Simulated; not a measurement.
# GdF2, B3LYP: a self-consistent calculation at fixed positions

Program: an electronic-structure code (development build), plane waves with its own PAW datasets. The system is an isolated atom, molecule or cluster in a periodic box.

## Input

Lengths are in Å, energies in eV and positions fractional. Keys for the starting density, mixing and convergence are left out.

```yaml
crystal:
  lattice:
    - [10.23183, 0.0, 0.0]
    - [0.0, 12.404406, 0.0]
    - [0.0, 0.0, 13.118312]
  atoms:
    - { symbol: Gd, position: [0.484660011, 0.589104065, 0.576686842] }
    - { symbol: F, position: [0.515339989, 0.399773976, 0.62198194] }
    - { symbol: F, position: [0.500036757, 0.600226024, 0.37801806] }
kpoints:
  mp_grid: { grid: [1, 1, 1], shift: [0, 0, 0] }
magnetization:
  spin_polarized: false
scf:
  occupations: { method: cold, width: 0.0169 }
hamiltonian:
  pseudopotentials: { kind: paw }
  xc: b3lyp
basis:
  ecutwfc: 420
```

## Result

- Free energy: -10961.0299 eV per cell, -3653.6766 eV per atom (its zero depends on the PAW datasets)
- Valence electrons: 32
- k-points at the start of the run: 1
- Spin: not polarised

Electrons near each atom are the smooth valence density's integral over a sphere (radii in Å: Gd 1.40, F 0.96). The spheres may overlap, only waves up to 11 Å⁻¹ are summed, and the values aren't ionic charges.

| Atom | Electrons |
|---|---|
| Gd 1 | 15.74 |
| F 2 | 6.64 |
| F 3 | 6.62 |

Long-wave Fourier components of the smooth valence density, as its integral over the cell times exp(-iG·r), in electrons:

| h k l | d, Å | Re | Im |
|---|---|---|---|
| 0 0 1 | 13.118 | -25.2 | 7.47 |
| 0 1 0 | 12.404 | -25.9 | 8.59 |
| 1 0 0 | 10.232 | -30.8 | -0.82 |
| 0 1 1 | 9.013 | 22.6 | -13.6 |
| 0 1 -1 | 9.013 | 18.2 | -1.25 |
| 1 0 1 | 8.068 | 24.5 | -6.32 |
| 1 0 -1 | 8.068 | 24.1 | 7.96 |
| 1 1 0 | 7.893 | 26.1 | -7.56 |
| 1 -1 0 | 7.893 | 23.7 | 8.94 |
| 1 1 1 | 6.763 | -23.0 | 13.0 |
| 1 1 -1 | 6.763 | -18.3 | -0.10 |
| 1 -1 1 | 6.763 | -16.7 | -2.56 |
| 1 -1 -1 | 6.763 | -20.6 | -13.1 |
| 0 0 2 | 6.559 | 9.13 | -12.3 |

This state isn't known to be the ground state.
